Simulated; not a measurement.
# N2Nb2Cr2, a composed functional: a self-consistent calculation at fixed positions

Program: an electronic-structure code (development build), plane waves with its own PAW datasets. The cell is strained, with displaced atoms. It was generated, and needn't be a real material.

## Input

Lengths are in Å, energies in eV and positions fractional. Keys for the starting density, mixing and convergence are left out.

```yaml
crystal:
  lattice:
    - [2.996837, 4.4e-05, -5.4e-05]
    - [4.4e-05, 2.996888, 1.2e-05]
    - [-0.000131, 2.9e-05, 7.293361]
  atoms:
    - { symbol: "N", position: [0.01064, 0.49914, 0.344913] }
    - { symbol: "N", position: [0.52652, 0.961181, 0.657785] }
    - { symbol: Nb, position: [0.935714, 0.506021, 0.676569] }
    - { symbol: Nb, position: [0.549638, 0.042363, 0.323451] }
    - { symbol: Cr, position: [0.962004, 0.473117, 0.101971] }
    - { symbol: Cr, position: [0.498167, 0.995157, 0.931813] }
kpoints:
  mp_grid: { grid: [6, 6, 3], shift: [0.0, 0.0, 0.5] }
magnetization:
  spin_polarized: false
scf:
  occupations: { method: fermi_dirac }
  lower_state_search: "off"
hamiltonian:
  pseudopotentials: { kind: paw }
  xc: { exchange: { pbe: 0.35, rpbe: 0.65 }, correlation: pbe }
basis:
  ecutwfc: 420
```

## Result

- Free energy: -16647.2814 eV per cell, -2774.5469 eV per atom (its zero depends on the PAW datasets)
- Energy extrapolated to zero smearing: -16647.2336 eV per cell
- Valence electrons: 64
- k-points at the start of the run: 56
- Spin: not polarised

Electrons near each atom are the smooth valence density's integral over a sphere (radii in Å: N 1.02, Nb 1.40, Cr 1.40). The spheres may overlap, only waves up to 11 Å⁻¹ are summed, and the values aren't ionic charges.

| Atom | Electrons |
|---|---|
| N 1 | 5.31 |
| N 2 | 5.26 |
| Nb 3 | 12.08 |
| Nb 4 | 12.08 |
| Cr 5 | 14.56 |
| Cr 6 | 13.99 |

Long-wave Fourier components of the smooth valence density, as the integral over the cell of the density times exp(-iG·r), in electrons:

| h k l | d, Å | Re | Im |
|---|---|---|---|
| 0 0 1 | 7.293 | 6.89 | -2.33 |
| 0 0 2 | 3.647 | -2.94 | -2.11 |
| 0 1 0 | 2.997 | -0.20 | -2.06 |
| 1 0 0 | 2.997 | -0.46 | 7.33 |
| 0 1 1 | 2.772 | -2.16 | 2.41 |
| 1 0 -1 | 2.772 | -1.33 | 3.19 |
| 0 1 -1 | 2.772 | 4.64 | -3.96 |
| 1 0 1 | 2.772 | -0.93 | -4.14 |
| 0 0 3 | 2.431 | 15.1 | 0.02 |
| 1 0 -2 | 2.315 | -5.46 | 13.5 |
| 0 1 2 | 2.315 | 3.28 | 15.9 |
| 0 1 -2 | 2.315 | 2.54 | -15.5 |
| 1 0 2 | 2.315 | 0.00 | -16.9 |
| 1 1 0 | 2.119 | -25.3 | -2.32 |

This state isn't known to be the ground state. Spin polarisation was switched off, and a magnetic state may lie much lower.
